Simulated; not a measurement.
# Sb2Tl2Mg2, PBE: a self-consistent calculation at fixed positions

Program: an electronic-structure code (development build), plane waves with its own PAW datasets. The cell is a known structure type with other elements put in, then strained and with its atoms displaced. It was generated, and needn't be a real material.

## Input

Lengths are in Å, energies in eV and positions fractional. Keys for the starting density, mixing and convergence are left out.

```yaml
crystal:
  lattice:
    - [4.65006, 0.093541, 0.162741]
    - [0.093541, 4.728253, -0.057783]
    - [0.253675, -0.09007, 7.372859]
  atoms:
    - { symbol: Sb, position: [0.257313, 0.261288, 0.726392] }
    - { symbol: Sb, position: [0.722355, 0.724719, 0.262738] }
    - { symbol: Tl, position: [0.757808, 0.267285, 0.015053] }
    - { symbol: Tl, position: [0.253421, 0.769143, 0.981953] }
    - { symbol: Mg, position: [0.255758, 0.28583, 0.345927] }
    - { symbol: Mg, position: [0.716089, 0.71744, 0.676661] }
kpoints:
  mp_grid: { grid: [4, 4, 3], shift: [0.0, 0.0, 0.5] }
magnetization:
  spin_polarized: false
scf:
  occupations: { method: fermi_dirac }
  lower_state_search: "off"
hamiltonian:
  pseudopotentials: { kind: paw }
  xc: pbe
basis:
  ecutwfc: 420
```

## Result

- Free energy: -39704.0576 eV per cell, -6617.3429 eV per atom (its zero depends on the PAW datasets)
- Energy extrapolated to zero smearing: -39704.0089 eV per cell
- Valence electrons: 76
- k-points at the start of the run: 26
- Spin: not polarised

Electrons near each atom are the smooth valence density's integral over a sphere (radii in Å: Sb 1.40, Tl 1.40, Mg 1.40). The spheres may overlap, only waves up to 11 Å⁻¹ are summed, and the values aren't ionic charges.

| Atom | Electrons |
|---|---|
| Sb 1 | 13.13 |
| Sb 2 | 13.12 |
| Tl 3 | 11.40 |
| Tl 4 | 11.38 |
| Mg 5 | 8.76 |
| Mg 6 | 8.74 |

Long-wave Fourier components of the smooth valence density, as its integral over the cell times exp(-iG·r), in electrons:

| h k l | d, Å | Re | Im |
|---|---|---|---|
| 0 0 1 | 7.358 | 10.5 | 0.78 |
| 0 1 0 | 4.724 | -6.16 | -0.10 |
| 1 0 0 | 4.639 | -4.38 | -0.36 |
| 1 0 1 | 4.054 | 11.4 | 1.88 |
| 0 1 -1 | 4.024 | -4.31 | 0.47 |
| 0 1 1 | 3.928 | 8.36 | 2.81 |
| 1 0 -1 | 3.805 | -8.09 | 1.74 |
| 0 0 2 | 3.679 | -11.0 | -0.01 |
| 1 1 0 | 3.380 | -17.3 | -5.43 |
| 1 -1 0 | 3.244 | 18.3 | 0.63 |
| 1 1 1 | 3.110 | 23.1 | -2.20 |
| 1 -1 1 | 3.045 | -22.1 | -1.51 |
| 1 1 -1 | 3.035 | 22.3 | -1.36 |
| 1 0 2 | 2.986 | 14.0 | -1.04 |

This state isn't known to be the ground state.
